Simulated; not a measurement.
# AlAs, PBE: a self-consistent calculation at fixed positions

Program: an electronic-structure code (development build), plane waves with its own PAW datasets. The cell matches entry 1540257 of the Crystallography Open Database, at 0.999 times its volume per atom.

## Input

Lengths are in Å, energies in eV and positions fractional. Keys for the starting density, mixing and convergence are left out.

```yaml
crystal:
  lattice:
    - [0.0, 2.828966, 2.828966]
    - [2.828966, 0.0, 2.828966]
    - [2.828966, 2.828966, 0.0]
  atoms:
    - { symbol: Al, position: [0.0, 0.0, 0.0] }
    - { symbol: As, position: [0.25, 0.25, 0.25] }
kpoints:
  mp_grid: { grid: [6, 6, 6], shift: [0.0, 0.0, 0.0] }
magnetization:
  spin_polarized: false
scf:
  occupations: { method: fermi_dirac }
  lower_state_search: "off"
hamiltonian:
  pseudopotentials: { kind: paw }
  xc: pbe
basis:
  ecutwfc: 420
```

## Result

- Free energy: -5394.5901 eV per cell, -2697.2950 eV per atom (its zero depends on the PAW datasets)
- Energy extrapolated to zero smearing: -5394.5901 eV per cell
- Valence electrons: 18
- k-points at the start of the run: 16
- Spin: not polarised

Electrons near each atom are the smooth valence density's integral over a sphere (radii in Å: Al 1.40, As 1.40). The spheres may overlap, only waves up to 11 Å⁻¹ are summed, and the values aren't ionic charges.

| Atom | Electrons |
|---|---|
| Al 1 | 2.23 |
| As 2 | 14.32 |

Long-wave Fourier components of the smooth valence density, as its integral over the cell times exp(-iG·r), in electrons:

| h k l | d, Å | Re | Im |
|---|---|---|---|
| 0 0 1 | 3.267 | 0.67 | -10.7 |
| 0 1 0 | 3.267 | 0.67 | -10.7 |
| 1 0 0 | 3.267 | 0.67 | -10.7 |
| 1 1 1 | 3.267 | 0.67 | 10.7 |
| 0 1 1 | 2.829 | -9.33 | 0.00 |
| 1 0 1 | 2.829 | -9.33 | 0.00 |
| 1 1 0 | 2.829 | -9.33 | 0.00 |
| 0 1 -1 | 2.000 | 7.01 | 0.00 |
| 1 0 -1 | 2.000 | 7.01 | 0.00 |
| 1 1 2 | 2.000 | 7.01 | 0.00 |
| 1 -1 0 | 2.000 | 7.01 | 0.00 |
| 1 2 1 | 2.000 | 7.01 | 0.00 |
| 2 1 1 | 2.000 | 7.01 | 0.00 |
| 0 1 2 | 1.706 | -0.20 | 5.90 |

This state isn't known to be the ground state.
